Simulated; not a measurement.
# I4F4O8, revPBE: a self-consistent calculation at fixed positions

Program: an electronic-structure code (development build), plane waves with its own PAW datasets. The cell is strained, with displaced atoms. It was generated, and needn't be a real material.

## Input

Lengths are in Å, energies in eV and positions fractional. Keys for the starting density, mixing and convergence are left out.

```yaml
crystal:
  lattice:
    - [5.21266, 0.080507, -0.046468]
    - [0.083836, 5.582139, 0.097269]
    - [-0.065663, 0.131993, 7.500342]
  atoms:
    - { symbol: I, position: [0.22036, 0.585805, 0.180286] }
    - { symbol: I, position: [0.319563, 0.383757, 0.637281] }
    - { symbol: I, position: [0.755105, 0.898091, 0.857611] }
    - { symbol: I, position: [0.781181, 0.092141, 0.321732] }
    - { symbol: F, position: [0.354056, 0.36184, 0.083651] }
    - { symbol: F, position: [0.128592, 0.659912, 0.595942] }
    - { symbol: F, position: [0.903347, 0.16427, 0.93248] }
    - { symbol: F, position: [0.662439, 0.828258, 0.385392] }
    - { symbol: O, position: [0.951617, 0.426427, 0.255036] }
    - { symbol: O, position: [0.559694, 0.573814, 0.782807] }
    - { symbol: O, position: [0.444172, 0.0057, 0.73805] }
    - { symbol: O, position: [0.046654, 0.957611, 0.238881] }
    - { symbol: O, position: [0.089353, 0.620813, 0.953436] }
    - { symbol: O, position: [0.40528, 0.319971, 0.444362] }
    - { symbol: O, position: [0.581558, 0.824286, 0.049368] }
    - { symbol: O, position: [0.909528, 0.173141, 0.542142] }
kpoints:
  mp_grid: { grid: [4, 3, 3], shift: [0.5, 0.5, 0.0] }
magnetization:
  spin_polarized: false
scf:
  occupations: { method: gaussian, width: 0.0153 }
  lower_state_search: "off"
hamiltonian:
  pseudopotentials: { kind: paw }
  xc: revpbe
basis:
  ecutwfc: 420
```

## Result

- Free energy: -37837.0067 eV per cell, -2364.8129 eV per atom (its zero depends on the PAW datasets)
- Energy extrapolated to zero smearing: -37837.0067 eV per cell
- Valence electrons: 144
- k-points at the start of the run: 18
- Spin: not polarised

Electrons near each atom are the smooth valence density's integral over a sphere (radii in Å: I 1.40, F 0.96, O 0.95). The spheres may overlap, only waves up to 11 Å⁻¹ are summed, and the values aren't ionic charges.

| Atom | Electrons |
|---|---|
| I 1 | 16.88 |
| I 2 | 16.55 |
| I 3 | 16.05 |
| I 4 | 16.86 |
| F 5 | 7.01 |
| F 6 | 6.80 |
| F 7 | 6.81 |
| F 8 | 6.93 |
| O 9 | 5.87 |
| O 10 | 5.64 |
| O 11 | 5.68 |
| O 12 | 5.93 |
| O 13 | 5.75 |
| O 14 | 6.09 |
| O 15 | 5.81 |
| O 16 | 5.71 |

Long-wave Fourier components of the smooth valence density, as the integral over the cell of the density times exp(-iG·r), in electrons:

| h k l | d, Å | Re | Im |
|---|---|---|---|
| 0 0 1 | 7.496 | 1.85 | -5.73 |
| 0 1 0 | 5.578 | -1.11 | -0.60 |
| 1 0 0 | 5.210 | 2.59 | 0.50 |
| 0 1 1 | 4.553 | -1.88 | 16.9 |
| 0 1 -1 | 4.401 | 3.17 | 15.8 |
| 1 0 -1 | 4.316 | 2.32 | 17.4 |
| 1 0 1 | 4.242 | 3.82 | -10.4 |
| 1 1 0 | 3.868 | -0.05 | 44.4 |
| 1 -1 0 | 3.750 | 7.20 | 46.0 |
| 0 0 2 | 3.748 | -12.2 | 1.08 |
| 1 1 1 | 3.452 | -0.12 | -13.4 |
| 1 1 -1 | 3.422 | -6.86 | 7.94 |
| 1 -1 -1 | 3.405 | -9.95 | -7.23 |
| 1 -1 1 | 3.305 | 4.90 | 18.0 |

This state isn't known to be the ground state.
